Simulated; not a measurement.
# LiNiZr2F11, a composed functional: a self-consistent calculation at fixed positions

Program: an electronic-structure code (development build), plane waves with its own PAW datasets. The cell is a known structure type with other elements put in, then strained and with its atoms displaced. It was generated, and needn't be a real material.

## Input

Lengths are in Å, energies in eV and positions fractional. Keys for the starting density, mixing and convergence are left out.

```yaml
crystal:
  lattice:
    - [4.236127, 3.190937, 0.109134]
    - [4.266889, -3.232423, -0.034954]
    - [3.162492, -0.164968, -6.653771]
  atoms:
    - { symbol: Li, position: [0.004423, 0.99857, 0.999571] }
    - { symbol: Ni, position: [0.004966, 0.991135, 0.501176] }
    - { symbol: Zr, position: [0.518357, 0.499427, 0.763081] }
    - { symbol: Zr, position: [0.496562, 0.500787, 0.235975] }
    - { symbol: F, position: [0.508124, 0.499525, 0.49421] }
    - { symbol: F, position: [0.330791, 0.66511, 0.997509] }
    - { symbol: F, position: [0.670107, 0.338937, 0.994037] }
    - { symbol: F, position: [0.24975, 0.246742, 0.354552] }
    - { symbol: F, position: [0.759082, 0.760309, 0.643377] }
    - { symbol: F, position: [0.267221, 0.266396, 0.886803] }
    - { symbol: F, position: [0.736373, 0.735811, 0.108767] }
    - { symbol: F, position: [0.215127, 0.818518, 0.682211] }
    - { symbol: F, position: [0.191673, 0.78183, 0.31112] }
    - { symbol: F, position: [0.78098, 0.197346, 0.309119] }
    - { symbol: F, position: [0.805177, 0.225738, 0.685288] }
kpoints:
  mp_grid: { grid: [4, 4, 3], shift: [0.0, 0.0, 0.0] }
magnetization:
  spin_polarized: false
scf:
  occupations: { method: cold, width: 0.2979 }
  lower_state_search: "off"
hamiltonian:
  pseudopotentials: { kind: paw }
  xc: { exchange: r2scan, correlation: pbesol }
basis:
  ecutwfc: 500
```

## Result

- Free energy: -23401.3403 eV per cell, -1560.0894 eV per atom (its zero depends on the PAW datasets)
- Energy extrapolated to zero smearing: -23401.2881 eV per cell
- Valence electrons: 122
- k-points at the start of the run: 26
- Spin: not polarised

Electrons near each atom are the smooth valence density's integral over a sphere (radii in Å: Li 1.40, Ni 1.38, Zr 1.40, F 0.96). The spheres may overlap, only waves up to 11 Å⁻¹ are summed, and the values aren't ionic charges.

| Atom | Electrons |
|---|---|
| Li 1 | 2.75 |
| Ni 2 | 18.25 |
| Zr 3 | 11.16 |
| Zr 4 | 11.25 |
| F 5 | 6.92 |
| F 6 | 6.88 |
| F 7 | 6.90 |
| F 8 | 6.84 |
| F 9 | 6.86 |
| F 10 | 6.84 |
| F 11 | 6.86 |
| F 12 | 6.84 |
| F 13 | 6.84 |
| F 14 | 6.85 |
| F 15 | 6.85 |

Long-wave Fourier components of the smooth valence density, as its integral over the cell times exp(-iG·r), in electrons:

| h k l | d, Å | Re | Im |
|---|---|---|---|
| 0 0 1 | 6.676 | -14.1 | 0.12 |
| 1 0 0 | 4.958 | -5.49 | 0.62 |
| 0 1 0 | 4.908 | -5.92 | 0.68 |
| 0 1 1 | 4.689 | -20.0 | -0.18 |
| 1 0 1 | 4.525 | -21.0 | 0.79 |
| 1 1 1 | 4.190 | -14.0 | -0.41 |
| 1 1 0 | 3.856 | 49.5 | -0.64 |
| 1 0 -1 | 3.595 | -14.7 | -0.01 |
| 0 1 -1 | 3.483 | -16.5 | -1.17 |
| 0 0 2 | 3.338 | 3.52 | 0.18 |
| 1 1 2 | 3.305 | 1.23 | 0.79 |
| 0 1 2 | 3.256 | 34.1 | 0.16 |
| 1 -1 0 | 3.209 | 31.5 | -3.26 |
| 1 0 2 | 3.133 | 33.1 | -2.04 |

This state isn't known to be the ground state.
